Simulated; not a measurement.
# TiTe, PBE +U: a self-consistent calculation at fixed positions

Program: an electronic-structure code (development build), plane waves with its own PAW datasets. The cell is a known structure type with other elements put in, at an estimated volume. It was generated, and needn't be a real material.

## Input

Lengths are in Å, energies in eV and positions fractional. Keys for the starting density, mixing and convergence are left out.

```yaml
crystal:
  lattice:
    - [0.0, 2.95811437, 2.95811437]
    - [2.95811437, 0.0, 2.95811437]
    - [2.95811437, 2.95811437, 0.0]
  atoms:
    - { symbol: Ti, position: [0.0, 0.0, 0.0], spin: 2.0 }
    - { symbol: Te, position: [0.5, 0.5, 0.5] }
kpoints:
  mp_grid: { grid: [5, 5, 5], shift: [0.0, 0.0, 0.0] }
magnetization:
  spin_polarized: true
scf:
  occupations: { method: fermi_dirac, width: 0.0489 }
hamiltonian:
  pseudopotentials: { kind: paw }
  xc: pbe
  hubbard:
    projectors: all-electron-ortho-atomic
    sites: [{ species: Ti, l: d, u_eff: 6.72 }]
basis:
  ecutwfc: 420
```

## Result

- Free energy: -9477.7237 eV per cell, -4738.8618 eV per atom (its zero depends on the PAW datasets)
- Energy extrapolated to zero smearing: -9477.7237 eV per cell
- Valence electrons: 28
- k-points at the start of the run: 63 (the crystal's symmetry wasn't imposed)
- Spin: collinear
- Total spin moment of the cell: about 2.0 μB

Electrons near each atom are the smooth valence density's integral over a sphere (radii in Å: Ti 1.40, Te 1.40). The spheres may overlap, only waves up to 11 Å⁻¹ are summed, and the values aren't ionic charges. The spin moments are the program's own, from other spheres that don't overlap.

| Atom | Electrons | Spin moment, μB |
|---|---|---|
| Ti 1 | 10.52 | 1.74 |
| Te 2 | 14.36 | -0.03 |

Eigenvalues of the Hubbard occupation matrices (spin up; spin down):

- Ti 1 3d: 0.03 0.12 0.12 0.99 0.99; 0.02 0.02 0.02 0.10 0.10

Long-wave Fourier components of the smooth valence density, as its integral over the cell times exp(-iG·r), in electrons:

| h k l | d, Å | Re | Im |
|---|---|---|---|
| 0 0 1 | 3.416 | -2.58 | 0.00 |
| 0 1 0 | 3.416 | -2.58 | 0.00 |
| 1 0 0 | 3.416 | -2.53 | 0.00 |
| 1 1 1 | 3.416 | -2.58 | 0.00 |
| 0 1 1 | 2.958 | 16.5 | 0.00 |
| 1 0 1 | 2.958 | 16.5 | 0.00 |
| 1 1 0 | 2.958 | 16.5 | 0.00 |
| 0 1 -1 | 2.092 | 11.4 | 0.00 |
| 1 0 -1 | 2.092 | 11.6 | 0.00 |
| 1 1 2 | 2.092 | 11.4 | 0.00 |
| 1 -1 0 | 2.092 | 11.6 | 0.00 |
| 1 2 1 | 2.092 | 11.4 | 0.00 |
| 2 1 1 | 2.092 | 11.6 | 0.00 |
| 0 1 2 | 1.784 | -0.79 | 0.00 |

This state isn't known to be the ground state.
